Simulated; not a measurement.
# B3La3Pt6, PBE with spin-orbit coupling: a self-consistent calculation at fixed positions

Program: an electronic-structure code (development build), plane waves with its own PAW datasets. The cell matches entry 1511208 of the Crystallography Open Database, at 0.998 times its volume per atom.

## Input

Lengths are in Å, energies in eV and positions fractional. Keys for the starting density, mixing and convergence are left out.

```yaml
crystal:
  lattice:
    - [5.518475, 0.0, 0.0]
    - [-2.759238, 4.779144, 0.0]
    - [0.0, 0.0, 7.892473]
  atoms:
    - { symbol: B, position: [0.5, 0.0, 0.5] }
    - { symbol: B, position: [0.5, 0.5, 0.83333] }
    - { symbol: B, position: [0.0, 0.5, 0.16667] }
    - { symbol: La, position: [0.5, 0.0, 0.0] }
    - { symbol: La, position: [0.5, 0.5, 0.33333] }
    - { symbol: La, position: [0.0, 0.5, 0.66667] }
    - { symbol: Pt, position: [0.1516, 0.3032, 0.0] }
    - { symbol: Pt, position: [0.8484, 0.1516, 0.33333] }
    - { symbol: Pt, position: [0.6968, 0.8484, 0.66667] }
    - { symbol: Pt, position: [0.8484, 0.6968, 0.0] }
    - { symbol: Pt, position: [0.1516, 0.8484, 0.33333] }
    - { symbol: Pt, position: [0.3032, 0.1516, 0.66667] }
kpoints:
  mp_grid: { grid: [4, 4, 3], shift: [0.0, 0.0, 0.5] }
magnetization:
  noncollinear: true
  spin_orbit: true
scf:
  occupations: { method: fermi_dirac, width: 0.037 }
hamiltonian:
  pseudopotentials: { kind: paw_fr }
  xc: pbe
basis:
  ecutwfc: 420
```

## Result

- Free energy: -94590.4748 eV per cell, -7882.5396 eV per atom (its zero depends on the PAW datasets)
- Energy extrapolated to zero smearing: -94590.4678 eV per cell
- Valence electrons: 150
- k-points at the start of the run: 8
- Spin: spinor wavefunctions, with every site's spin moment under 0.01 μB

Electrons near each atom are the smooth valence density's integral over a sphere (radii in Å: B 1.15, La 1.40, Pt 1.40). The spheres may overlap, only waves up to 11 Å⁻¹ are summed, and the values aren't ionic charges.

| Atom | Electrons |
|---|---|
| B 1 | 3.14 |
| B 2 | 3.14 |
| B 3 | 3.14 |
| La 4 | 8.28 |
| La 5 | 8.28 |
| La 6 | 8.28 |
| Pt 7 | 17.16 |
| Pt 8 | 17.16 |
| Pt 9 | 17.16 |
| Pt 10 | 17.16 |
| Pt 11 | 17.16 |
| Pt 12 | 17.16 |

Long-wave Fourier components of the smooth valence density, as its integral over the cell times exp(-iG·r), in electrons:

| h k l | d, Å | Re | Im |
|---|---|---|---|
| 1 0 0 | 4.779 | 14.9 | 0.00 |
| 0 1 0 | 4.779 | 14.9 | 0.00 |
| 1 -1 0 | 4.779 | 14.9 | 0.00 |
| 0 1 1 | 4.088 | -16.4 | 0.00 |
| 0 1 -1 | 4.088 | -16.4 | 0.00 |
| 1 0 1 | 4.088 | 8.18 | -14.2 |
| 1 0 -1 | 4.088 | 8.18 | 14.2 |
| 1 -1 1 | 4.088 | 8.18 | 14.2 |
| 1 -1 -1 | 4.088 | 8.18 | -14.2 |
| 0 1 2 | 3.043 | -9.01 | 0.00 |
| 0 1 -2 | 3.043 | -9.01 | 0.00 |
| 1 0 2 | 3.043 | 4.50 | 7.80 |
| 1 0 -2 | 3.043 | 4.50 | -7.80 |
| 1 -1 2 | 3.043 | 4.50 | -7.80 |

This state isn't known to be the ground state.
